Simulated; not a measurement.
# K4P4Na2In2, r2SCAN: a self-consistent calculation at fixed positions

Program: an electronic-structure code (development build), plane waves with its own PAW datasets. The cell is a known structure type with other elements put in, at an estimated volume, with no exact symmetry. It was generated, and needn't be a real material.

## Input

Lengths are in Å, energies in eV and positions fractional. Keys for the starting density, mixing and convergence are left out.

```yaml
crystal:
  lattice:
    - [0.01833968, 0.08117717, 6.41000706]
    - [6.48655192, -0.01727362, 0.01839985]
    - [3.21475604, 7.18406345, -3.10457355]
  atoms:
    - { symbol: K, position: [0.848174, 0.413013, 0.638775] }
    - { symbol: K, position: [0.185856, 0.563763, 0.362013] }
    - { symbol: K, position: [0.697447, 0.07036, 0.360735] }
    - { symbol: K, position: [0.319429, 0.960224, 0.645218] }
    - { symbol: P, position: [0.607744, 0.634753, 0.188803] }
    - { symbol: P, position: [0.4021, 0.374881, 0.810417] }
    - { symbol: P, position: [0.895147, 0.824863, 0.808784] }
    - { symbol: P, position: [0.09577, 0.193151, 0.188179] }
    - { symbol: Na, position: [0.271802, 0.000934, 0.012089] }
    - { symbol: Na, position: [0.761299, 0.979698, 0.028463] }
    - { symbol: In, position: [0.733252, 0.500518, 0.999333] }
    - { symbol: In, position: [0.28295, 0.477186, 0.013959] }
kpoints:
  mp_grid: { grid: [3, 3, 3], shift: [0.0, 0.0, 0.0] }
magnetization:
  spin_polarized: false
scf:
  occupations: { method: methfessel_paxton, width: 0.2361 }
  lower_state_search: "off"
hamiltonian:
  pseudopotentials: { kind: paw }
  xc: r2scan
basis:
  ecutwfc: 500
```

## Result

- Free energy: -23413.3163 eV per cell, -1951.1097 eV per atom (its zero depends on the PAW datasets)
- Energy extrapolated to zero smearing: -23413.3163 eV per cell
- Valence electrons: 100
- k-points at the start of the run: 14
- Spin: not polarised

Electrons near each atom are the smooth valence density's integral over a sphere (radii in Å: K 1.40, P 1.39, Na 1.40, In 1.40). The spheres may overlap, only waves up to 11 Å⁻¹ are summed, and the values aren't ionic charges.

| Atom | Electrons |
|---|---|
| K 1 | 7.85 |
| K 2 | 7.86 |
| K 3 | 7.87 |
| K 4 | 7.85 |
| P 5 | 4.64 |
| P 6 | 4.63 |
| P 7 | 4.43 |
| P 8 | 4.55 |
| Na 9 | 8.45 |
| Na 10 | 8.48 |
| In 11 | 11.67 |
| In 12 | 11.66 |

Long-wave Fourier components of the smooth valence density, as its integral over the cell times exp(-iG·r), in electrons:

| h k l | d, Å | Re | Im |
|---|---|---|---|
| 0 0 1 | 7.231 | 26.3 | -2.77 |
| 0 1 0 | 5.931 | -7.31 | -2.82 |
| 1 0 0 | 5.915 | -2.13 | 0.16 |
| 0 1 1 | 5.906 | -7.07 | 0.94 |
| 1 0 -1 | 5.805 | -5.78 | 0.04 |
| 1 1 0 | 4.572 | -1.58 | 0.17 |
| 1 -1 -1 | 4.546 | 3.09 | -0.73 |
| 1 0 1 | 3.900 | -3.61 | 0.64 |
| 1 1 1 | 3.889 | 9.91 | -1.51 |
| 1 -1 0 | 3.887 | -2.70 | 1.31 |
| 0 1 -1 | 3.879 | -4.26 | 0.93 |
| 0 1 2 | 3.859 | -5.13 | -2.95 |
| 1 1 -1 | 3.840 | -9.17 | 0.82 |
| 1 -1 -2 | 3.811 | 9.82 | -1.13 |

This state isn't known to be the ground state.
